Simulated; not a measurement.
# Si15GeHf16, r2SCAN: a self-consistent calculation at fixed positions

Program: an electronic-structure code (development build), plane waves with its own PAW datasets. The cell is a crystal's, with a point defect. It was generated, and needn't be a real material.

## Input

Lengths are in Å, energies in eV and positions fractional. Keys for the starting density, mixing and convergence are left out.

```yaml
crystal:
  lattice:
    - [6.813394, 3.741613, -0.037632]
    - [-0.020507, 7.520678, -0.045776]
    - [-0.022357, -0.063385, 10.260403]
  atoms:
    - { symbol: Si, position: [0.03529, 0.103077, 0.306372] }
    - { symbol: Si, position: [0.042003, 0.096209, 0.812706] }
    - { symbol: Si, position: [0.043351, 0.598767, 0.320952] }
    - { symbol: Si, position: [0.032868, 0.596682, 0.809484] }
    - { symbol: Si, position: [0.446553, 0.148392, 0.068429] }
    - { symbol: Si, position: [0.457486, 0.147647, 0.561195] }
    - { symbol: Si, position: [0.461385, 0.641789, 0.052979] }
    - { symbol: Ge, position: [0.452697, 0.653845, 0.567303] }
    - { symbol: Si, position: [0.542011, 0.353149, 0.421665] }
    - { symbol: Si, position: [0.517885, 0.374722, 0.932624] }
    - { symbol: Si, position: [0.530675, 0.842576, 0.432218] }
    - { symbol: Si, position: [0.528871, 0.868956, 0.946865] }
    - { symbol: Si, position: [0.965166, 0.374053, 0.177877] }
    - { symbol: Si, position: [0.969597, 0.390817, 0.696805] }
    - { symbol: Si, position: [0.974465, 0.881385, 0.182554] }
    - { symbol: Si, position: [0.944698, 0.904229, 0.687148] }
    - { symbol: Hf, position: [0.177591, 0.040087, 0.072072] }
    - { symbol: Hf, position: [0.189393, 0.035591, 0.567746] }
    - { symbol: Hf, position: [0.177748, 0.535013, 0.071212] }
    - { symbol: Hf, position: [0.162809, 0.554794, 0.554747] }
    - { symbol: Hf, position: [0.330049, 0.223305, 0.313578] }
    - { symbol: Hf, position: [0.313876, 0.218554, 0.805554] }
    - { symbol: Hf, position: [0.317233, 0.709921, 0.317764] }
    - { symbol: Hf, position: [0.337148, 0.702886, 0.810658] }
    - { symbol: Hf, position: [0.673219, 0.276214, 0.19076] }
    - { symbol: Hf, position: [0.683776, 0.2904, 0.686048] }
    - { symbol: Hf, position: [0.687063, 0.768447, 0.193227] }
    - { symbol: Hf, position: [0.68673, 0.783867, 0.692738] }
    - { symbol: Hf, position: [0.826418, 0.477871, 0.442931] }
    - { symbol: Hf, position: [0.831078, 0.472018, 0.942727] }
    - { symbol: Hf, position: [0.816431, 0.959613, 0.449347] }
    - { symbol: Hf, position: [0.815988, 0.971512, 0.934382] }
kpoints:
  mp_grid: { grid: [3, 3, 2], shift: [0.0, 0.5, 0.0] }
magnetization:
  spin_polarized: false
scf:
  occupations: { method: fermi_dirac }
  lower_state_search: "off"
hamiltonian:
  pseudopotentials: { kind: paw }
  xc: r2scan
basis:
  ecutwfc: 500
```

## Result

- Free energy: -265640.8720 eV per cell, -8301.2773 eV per atom (its zero depends on the PAW datasets)
- Energy extrapolated to zero smearing: -265640.7482 eV per cell
- Valence electrons: 490
- k-points at the start of the run: 10
- Spin: not polarised

Electrons near each atom are the smooth valence density's integral over a sphere (radii in Å: Si 1.40, Ge 1.40, Hf 1.40). The spheres may overlap, only waves up to 11 Å⁻¹ are summed, and the values aren't ionic charges.

| Atom | Electrons |
|---|---|
| Si 1 | 3.94 |
| Si 2 | 3.95 |
| Si 3 | 4.04 |
| Si 4 | 4.08 |
| Si 5 | 3.98 |
| Si 6 | 3.90 |
| Si 7 | 4.03 |
| Ge 8 | 13.73 |
| Si 9 | 3.94 |
| Si 10 | 3.98 |
| Si 11 | 4.00 |
| Si 12 | 4.00 |
| Si 13 | 4.02 |
| Si 14 | 4.15 |
| Si 15 | 3.96 |
| Si 16 | 4.03 |
| Hf 17 | 24.27 |
| Hf 18 | 24.18 |
| Hf 19 | 24.20 |
| Hf 20 | 24.19 |
| Hf 21 | 24.21 |
| Hf 22 | 24.18 |
| Hf 23 | 24.23 |
| Hf 24 | 24.20 |
| Hf 25 | 24.15 |
| Hf 26 | 24.13 |
| Hf 27 | 24.10 |
| Hf 28 | 24.17 |
| Hf 29 | 24.12 |
| Hf 30 | 24.15 |
| Hf 31 | 24.13 |
| Hf 32 | 24.09 |

Long-wave Fourier components of the smooth valence density, as its integral over the cell times exp(-iG·r), in electrons:

| h k l | d, Å | Re | Im |
|---|---|---|---|
| 0 0 1 | 10.260 | -13.4 | 3.74 |
| 1 0 0 | 6.824 | -7.19 | -1.99 |
| 0 1 0 | 6.602 | -11.8 | 11.9 |
| 1 1 0 | 6.571 | 0.14 | -2.15 |
| 1 0 -1 | 5.693 | 11.4 | 5.86 |
| 1 0 1 | 5.670 | 4.91 | -0.09 |
| 0 1 -1 | 5.574 | 8.31 | -14.2 |
| 1 1 -1 | 5.566 | -13.6 | -1.03 |
| 0 1 1 | 5.530 | 0.34 | -11.1 |
| 1 1 1 | 5.501 | 1.71 | 4.63 |
| 0 0 2 | 5.130 | 3.25 | -11.7 |
| 1 0 -2 | 4.109 | 78.4 | 0.75 |
| 1 0 2 | 4.092 | 71.9 | 0.81 |
| 1 1 -2 | 4.069 | 10.8 | 4.28 |

This state isn't known to be the ground state.
